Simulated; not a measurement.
# TmInNi4, r2SCAN: a self-consistent calculation at fixed positions

Program: an electronic-structure code (development build), plane waves with its own PAW datasets. The cell is disordered. It was generated, and needn't be a real material.

## Input

Lengths are in Å, energies in eV and positions fractional. Keys for the starting density, mixing and convergence are left out.

```yaml
crystal:
  lattice:
    - [4.43971, -0.091192, -1.366937]
    - [1.343762, 4.688615, 0.179997]
    - [0.793748, 0.295109, 4.007822]
  atoms:
    - { symbol: Tm, position: [0.889651, 0.986135, 0.134679] }
    - { symbol: In, position: [0.318302, 0.291267, 0.18322] }
    - { symbol: Ni, position: [0.467223, 0.716597, 0.222529] }
    - { symbol: Ni, position: [0.222339, 0.615667, 0.663679] }
    - { symbol: Ni, position: [0.283119, 0.056131, 0.721446] }
    - { symbol: Ni, position: [0.79459, 0.540405, 0.876972] }
kpoints:
  mp_grid: { grid: [4, 4, 5], shift: [0.0, 0.0, 0.5] }
magnetization:
  spin_polarized: false
scf:
  occupations: { method: gaussian, width: 0.1941 }
  lower_state_search: standard
hamiltonian:
  pseudopotentials: { kind: paw }
  xc: r2scan
basis:
  ecutwfc: 500
```

## Result

- Free energy: -41912.9799 eV per cell, -6985.4967 eV per atom (its zero depends on the PAW datasets)
- Energy extrapolated to zero smearing: -41912.8355 eV per cell
- Valence electrons: 108
- k-points at the start of the run: 42
- Spin: not polarised

Electrons near each atom are the smooth valence density's integral over a sphere (radii in Å: Tm 1.40, In 1.40, Ni 1.38). The spheres may overlap, only waves up to 11 Å⁻¹ are summed, and the values aren't ionic charges.

| Atom | Electrons |
|---|---|
| Tm 1 | 21.21 |
| In 2 | 12.11 |
| Ni 3 | 18.06 |
| Ni 4 | 18.05 |
| Ni 5 | 18.02 |
| Ni 6 | 17.75 |

Long-wave Fourier components of the smooth valence density, as its integral over the cell times exp(-iG·r), in electrons:

| h k l | d, Å | Re | Im |
|---|---|---|---|
| 0 1 0 | 4.660 | 0.82 | 16.5 |
| 1 0 0 | 4.469 | -1.14 | -16.0 |
| 0 0 1 | 4.000 | 18.8 | 1.62 |
| 1 1 0 | 3.735 | 3.90 | -8.46 |
| 0 1 1 | 3.366 | 4.69 | -14.6 |
| 1 0 -1 | 3.226 | -7.69 | 13.7 |
| 1 -1 0 | 2.880 | 10.9 | 2.52 |
| 0 1 -1 | 2.786 | 0.41 | 11.0 |
| 1 0 1 | 2.784 | 19.8 | 29.8 |
| 1 1 1 | 2.770 | 8.08 | -19.0 |
| 1 1 -1 | 2.692 | -10.5 | 8.64 |
| 1 -1 -1 | 2.614 | -17.0 | 18.1 |
| 0 2 0 | 2.330 | 17.9 | -24.6 |
| 1 2 0 | 2.323 | 10.5 | 18.1 |

This state isn't known to be the ground state.
